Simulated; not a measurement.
# Hg2Cl2S2, r2SCAN: a self-consistent calculation at fixed positions

Program: an electronic-structure code (development build), plane waves with its own PAW datasets. The cell is a known structure type with other elements put in, then strained and with its atoms displaced. It was generated, and needn't be a real material.

## Input

Lengths are in Å, energies in eV and positions fractional. Keys for the starting density, mixing and convergence are left out.

```yaml
crystal:
  lattice:
    - [6.132771, 0.027351, -0.003699]
    - [0.018747, 4.291197, 0.044082]
    - [-0.204417, 0.089108, 8.610582]
  atoms:
    - { symbol: Hg, position: [0.062553, 0.246197, 0.209185] }
    - { symbol: Hg, position: [0.942397, 0.75335, 0.797131] }
    - { symbol: Cl, position: [0.732506, 0.240904, 0.034805] }
    - { symbol: Cl, position: [0.263018, 0.754026, 0.975195] }
    - { symbol: S, position: [0.351008, 0.232271, 0.370116] }
    - { symbol: S, position: [0.652105, 0.769248, 0.642215] }
kpoints:
  mp_grid: { grid: [3, 4, 2], shift: [0.5, 0.0, 0.5] }
magnetization:
  spin_polarized: false
scf:
  occupations: { method: fermi_dirac, width: 0.0654 }
  lower_state_search: "off"
hamiltonian:
  pseudopotentials: { kind: paw }
  xc: r2scan
basis:
  ecutwfc: 500
```

## Result

- Free energy: -31633.2330 eV per cell, -5272.2055 eV per atom (its zero depends on the PAW datasets)
- Energy extrapolated to zero smearing: -31633.1611 eV per cell
- Valence electrons: 66
- k-points at the start of the run: 12
- Spin: not polarised

Electrons near each atom are the smooth valence density's integral over a sphere (radii in Å: Hg 1.40, Cl 1.28, S 1.32). The spheres may overlap, only waves up to 11 Å⁻¹ are summed, and the values aren't ionic charges.

| Atom | Electrons |
|---|---|
| Hg 1 | 18.60 |
| Hg 2 | 18.63 |
| Cl 3 | 6.13 |
| Cl 4 | 6.14 |
| S 5 | 5.10 |
| S 6 | 5.12 |

Long-wave Fourier components of the smooth valence density, as its integral over the cell times exp(-iG·r), in electrons:

| h k l | d, Å | Re | Im |
|---|---|---|---|
| 0 0 1 | 8.609 | 15.8 | -0.33 |
| 1 0 0 | 6.131 | 25.5 | -0.45 |
| 1 0 -1 | 5.053 | 25.9 | 0.21 |
| 1 0 1 | 4.937 | -4.41 | 0.20 |
| 0 0 2 | 4.304 | -18.2 | 0.55 |
| 0 1 0 | 4.290 | 2.02 | 0.00 |
| 0 1 1 | 3.872 | -35.5 | 0.80 |
| 0 1 -1 | 3.809 | 35.1 | 0.86 |
| 1 0 -2 | 3.564 | -25.3 | -1.02 |
| 1 1 0 | 3.531 | -6.99 | 0.47 |
| 1 -1 0 | 3.500 | 7.24 | -0.19 |
| 1 0 2 | 3.483 | -19.1 | 0.89 |
| 1 -1 -1 | 3.278 | -28.3 | -0.28 |
| 1 1 1 | 3.270 | -13.3 | 0.60 |

This state isn't known to be the ground state.
